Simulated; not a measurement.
# Be2, a composed functional: a self-consistent calculation at fixed positions

Program: an electronic-structure code (development build), plane waves with its own PAW datasets. The cell is a known structure type with other elements put in, then strained and with its atoms displaced. It was generated, and needn't be a real material.

## Input

Lengths are in Å, energies in eV and positions fractional. Keys for the starting density, mixing and convergence are left out.

```yaml
crystal:
  lattice:
    - [2.285188, -0.003933, 0.014743]
    - [-1.146, 1.959551, -0.00894]
    - [0.0231, -0.002838, 3.540019]
  atoms:
    - { symbol: Be, position: [0.352567, 0.727425, 0.174757] }
    - { symbol: Be, position: [0.856168, 0.492558, 0.735383] }
kpoints:
  mp_grid: { grid: [9, 9, 5], shift: [0.0, 0.5, 0.0] }
magnetization:
  spin_polarized: false
scf:
  occupations: { method: methfessel_paxton, width: 0.0151 }
  lower_state_search: "off"
hamiltonian:
  pseudopotentials: { kind: paw }
  xc: { exchange: { rpw86: 0.35, b88: 0.65 }, correlation: pbe }
basis:
  ecutwfc: 420
```

## Result

- Free energy: -186.9243 eV per cell, -93.4622 eV per atom (its zero depends on the PAW datasets)
- Energy extrapolated to zero smearing: -186.9243 eV per cell
- Valence electrons: 4
- k-points at the start of the run: 203
- Spin: not polarised

Electrons near each atom are the smooth valence density's integral over a sphere (radii in Å: Be 1.31). The spheres may overlap, only waves up to 11 Å⁻¹ are summed, and the values aren't ionic charges.

| Atom | Electrons |
|---|---|
| Be 1 | 2.46 |
| Be 2 | 2.46 |

Long-wave Fourier components of the smooth valence density, as its integral over the cell times exp(-iG·r), in electrons:

| h k l | d, Å | Re | Im |
|---|---|---|---|
| 0 0 1 | 3.540 | 0.37 | 0.11 |
| 1 -1 0 | 1.976 | -0.12 | 0.00 |
| 0 1 0 | 1.958 | -0.09 | 0.07 |
| 0 0 2 | 1.770 | 0.10 | 0.06 |
| 1 -1 1 | 1.735 | -0.09 | -0.03 |
| 1 0 1 | 1.729 | 0.11 | -0.04 |
| 1 -1 -1 | 1.717 | 0.06 | -0.01 |
| 0 1 -1 | 1.714 | 0.03 | -0.05 |
| 1 0 -1 | 1.714 | -0.06 | 0.09 |
| 0 1 1 | 1.712 | -0.09 | 0.04 |
| 1 -1 2 | 1.327 | -0.07 | -0.05 |
| 1 0 2 | 1.324 | 0.05 | 0.00 |
| 0 1 -2 | 1.314 | -0.01 | 0.03 |
| 0 1 2 | 1.312 | -0.09 | 0.01 |

This state isn't known to be the ground state.
